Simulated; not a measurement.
# K2SbC2, r2SCAN0: a self-consistent calculation at fixed positions

Program: an electronic-structure code (development build), plane waves with its own PAW datasets. The cell is a known structure type with other elements put in, then strained and with its atoms displaced. It was generated, and needn't be a real material.

## Input

Lengths are in Å, energies in eV and positions fractional. Keys for the starting density, mixing and convergence are left out.

```yaml
crystal:
  lattice:
    - [-3.306651, 3.307616, 3.324174]
    - [3.310113, -3.291052, 3.311075]
    - [3.303047, 3.287448, -3.307614]
  atoms:
    - { symbol: K, position: [0.731811, 0.262259, 0.501853] }
    - { symbol: K, position: [0.23727, 0.7666, 0.519959] }
    - { symbol: Sb, position: [0.525766, 0.521763, 0.005566] }
    - { symbol: C, position: [0.908189, 0.904518, 0.026926] }
    - { symbol: C, position: [0.116089, 0.109826, 0.002167] }
kpoints:
  mp_grid: { grid: [2, 2, 2], shift: [0, 0, 0] }
magnetization:
  spin_polarized: false
scf:
  occupations: { method: fermi_dirac, width: 0.0107 }
hamiltonian:
  pseudopotentials: { kind: paw }
  xc: r2scan0
basis:
  ecutwfc: 500
```

## Result

The hybrid ran on the mesh above. Its free energy and density were then corrected to a 4×4×4 mesh, by adding the change that an r2SCAN run showed between the two meshes.

- Free energy: -10083.1929 eV per cell, -2016.6386 eV per atom (its zero depends on the PAW datasets)
- Valence electrons: 41
- k-points at the start of the run: 8
- Spin: not polarised

Electrons near each atom are the smooth valence density's integral over a sphere (radii in Å: K 1.40, Sb 1.40, C 1.06). The spheres may overlap, only waves up to 11 Å⁻¹ are summed, and the values aren't ionic charges.

| Atom | Electrons |
|---|---|
| K 1 | 7.81 |
| K 2 | 7.81 |
| Sb 3 | 12.94 |
| C 4 | 3.67 |
| C 5 | 3.63 |

Long-wave Fourier components of the smooth valence density, as its integral over the cell times exp(-iG·r), in electrons:

| h k l | d, Å | Re | Im |
|---|---|---|---|
| 1 0 0 | 4.689 | -6.72 | 1.47 |
| 0 1 0 | 4.686 | -6.32 | 1.33 |
| 1 0 -1 | 4.681 | -7.38 | 1.46 |
| 1 -1 0 | 4.672 | 5.07 | -3.01 |
| 0 0 1 | 4.667 | 4.84 | -0.08 |
| 0 1 -1 | 4.666 | -6.26 | 1.38 |
| 1 1 -1 | 3.318 | -0.56 | -3.38 |
| 1 -1 -1 | 3.307 | 24.9 | 3.13 |
| 1 -1 1 | 3.297 | 25.1 | 0.11 |
| 1 1 0 | 2.709 | 18.0 | -2.45 |
| 2 0 -1 | 2.709 | 17.3 | 0.02 |
| 2 -1 -1 | 2.702 | -4.69 | 1.27 |
| 0 1 1 | 2.702 | -5.21 | 1.01 |
| 0 2 -1 | 2.701 | 17.7 | -2.92 |

This state isn't known to be the ground state.
